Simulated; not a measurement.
# Mg2Sb2Na, LDA: a self-consistent calculation at fixed positions

Program: an electronic-structure code (development build), plane waves with its own PAW datasets. The cell is a known structure type with other elements put in, at an estimated volume. It was generated, and needn't be a real material.

## Input

Lengths are in Å, energies in eV and positions fractional. Keys for the starting density, mixing and convergence are left out.

```yaml
crystal:
  lattice:
    - [4.574928, 0.0, 0.0]
    - [-2.287464, 3.962005, 0.0]
    - [0.0, 0.0, 7.526463]
  atoms:
    - { symbol: Mg, position: [0.3333, 0.6667, 0.6308] }
    - { symbol: Mg, position: [0.6667, 0.3333, 0.3692] }
    - { symbol: Sb, position: [0.6667, 0.3333, 0.7471] }
    - { symbol: Sb, position: [0.3333, 0.6667, 0.2529] }
    - { symbol: Na, position: [0.0, 0.0, 0.0] }
kpoints:
  mp_grid: { grid: [5, 5, 3], shift: [0.0, 0.0, 0.5] }
magnetization:
  spin_polarized: false
scf:
  occupations: { method: methfessel_paxton, width: 0.2328 }
  lower_state_search: "off"
hamiltonian:
  pseudopotentials: { kind: paw }
  xc: lda
basis:
  ecutwfc: 420
```

## Result

- Free energy: -17943.1885 eV per cell, -3588.6377 eV per atom (its zero depends on the PAW datasets)
- Energy extrapolated to zero smearing: -17943.1889 eV per cell
- Valence electrons: 59
- k-points at the start of the run: 24
- Spin: not polarised

Electrons near each atom are the smooth valence density's integral over a sphere (radii in Å: Mg 1.40, Sb 1.40, Na 1.40). The spheres may overlap, only waves up to 11 Å⁻¹ are summed, and the values aren't ionic charges.

| Atom | Electrons |
|---|---|
| Mg 1 | 9.00 |
| Mg 2 | 9.00 |
| Sb 3 | 13.24 |
| Sb 4 | 13.24 |
| Na 5 | 8.27 |

Long-wave Fourier components of the smooth valence density, as its integral over the cell times exp(-iG·r), in electrons:

| h k l | d, Å | Re | Im |
|---|---|---|---|
| 0 0 1 | 7.527 | -4.69 | 0.00 |
| 0 1 0 | 3.962 | -11.5 | 0.00 |
| 1 0 0 | 3.962 | -11.5 | 0.00 |
| 1 -1 0 | 3.962 | -11.5 | 0.00 |
| 0 0 2 | 3.763 | -15.0 | 0.00 |
| 0 1 1 | 3.506 | 20.2 | 0.00 |
| 0 1 -1 | 3.506 | 4.52 | 0.00 |
| 1 0 1 | 3.506 | 4.52 | 0.00 |
| 1 0 -1 | 3.506 | 20.2 | 0.00 |
| 1 -1 1 | 3.506 | 20.2 | 0.00 |
| 1 -1 -1 | 3.506 | 4.52 | 0.00 |
| 0 1 2 | 2.729 | 26.1 | 0.00 |
| 0 1 -2 | 2.729 | 3.84 | 0.00 |
| 1 0 2 | 2.729 | 3.84 | 0.00 |

This state isn't known to be the ground state.
